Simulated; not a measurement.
# N2H8F2, PBE: a self-consistent calculation at fixed positions

Program: an electronic-structure code (development build), plane waves with its own PAW datasets. The cell matches entry 2107259 of the Crystallography Open Database, at 0.999 times its volume per atom.

## Input

Lengths are in Å, energies in eV and positions fractional. Keys for the starting density, mixing and convergence are left out.

```yaml
crystal:
  lattice:
    - [4.434053, 0.0, 0.0]
    - [-2.217027, 3.840004, 0.0]
    - [0.0, 0.0, 7.154859]
  atoms:
    - { symbol: "N", position: [0.3333, 0.6667, 0.3735] }
    - { symbol: "N", position: [0.6666, 0.3333, 0.8735] }
    - { symbol: H, position: [0.3333, 0.6667, 0.2308] }
    - { symbol: H, position: [0.6666, 0.3333, 0.7308] }
    - { symbol: H, position: [0.4583, 0.5417, 0.4214] }
    - { symbol: H, position: [0.9166, 0.4583, 0.9214] }
    - { symbol: H, position: [0.4583, 0.9166, 0.4214] }
    - { symbol: H, position: [0.5417, 0.4583, 0.9214] }
    - { symbol: H, position: [0.0834, 0.5417, 0.4214] }
    - { symbol: H, position: [0.5417, 0.0834, 0.9214] }
    - { symbol: F, position: [0.3333, 0.6667, 0.0] }
    - { symbol: F, position: [0.6666, 0.3333, 0.5] }
kpoints:
  mp_grid: { grid: [5, 5, 3], shift: [0.0, 0.0, 0.0] }
magnetization:
  spin_polarized: false
scf:
  occupations: { method: cold, width: 0.0178 }
  lower_state_search: "off"
hamiltonian:
  pseudopotentials: { kind: paw }
  xc: pbe
basis:
  ecutwfc: 420
```

## Result

- Free energy: -2517.1166 eV per cell, -209.7597 eV per atom (its zero depends on the PAW datasets)
- Energy extrapolated to zero smearing: -2517.1166 eV per cell
- Valence electrons: 32
- k-points at the start of the run: 24
- Spin: not polarised

Electrons near each atom are the smooth valence density's integral over a sphere (radii in Å: N 1.02, H 0.66, F 0.96). The spheres may overlap, only waves up to 11 Å⁻¹ are summed, and the values aren't ionic charges.

| Atom | Electrons |
|---|---|
| N 1 | 5.74 |
| N 2 | 5.74 |
| H 3 | 0.95 |
| H 4 | 0.95 |
| H 5 | 0.95 |
| H 6 | 0.95 |
| H 7 | 0.95 |
| H 8 | 0.95 |
| H 9 | 0.95 |
| H 10 | 0.95 |
| F 11 | 6.70 |
| F 12 | 6.70 |

Long-wave Fourier components of the smooth valence density, as its integral over the cell times exp(-iG·r), in electrons:

| h k l | d, Å | Re | Im |
|---|---|---|---|
| 0 1 0 | 3.840 | -12.3 | 0.00 |
| 1 0 0 | 3.840 | -12.3 | 0.00 |
| 1 -1 0 | 3.840 | -12.3 | 0.00 |
| 0 0 2 | 3.577 | 12.8 | 10.6 |
| 0 1 1 | 3.384 | 6.31 | 4.63 |
| 0 1 -1 | 3.384 | -6.31 | 4.63 |
| 1 0 1 | 3.384 | -6.31 | -4.63 |
| 1 0 -1 | 3.384 | 6.31 | -4.63 |
| 1 -1 1 | 3.384 | 6.31 | 4.63 |
| 1 -1 -1 | 3.384 | -6.31 | 4.63 |
| 0 1 2 | 2.618 | -5.10 | -3.90 |
| 0 1 -2 | 2.618 | -5.10 | 3.90 |
| 1 0 2 | 2.618 | -5.10 | -3.90 |
| 1 0 -2 | 2.618 | -5.10 | 3.90 |

This state isn't known to be the ground state.
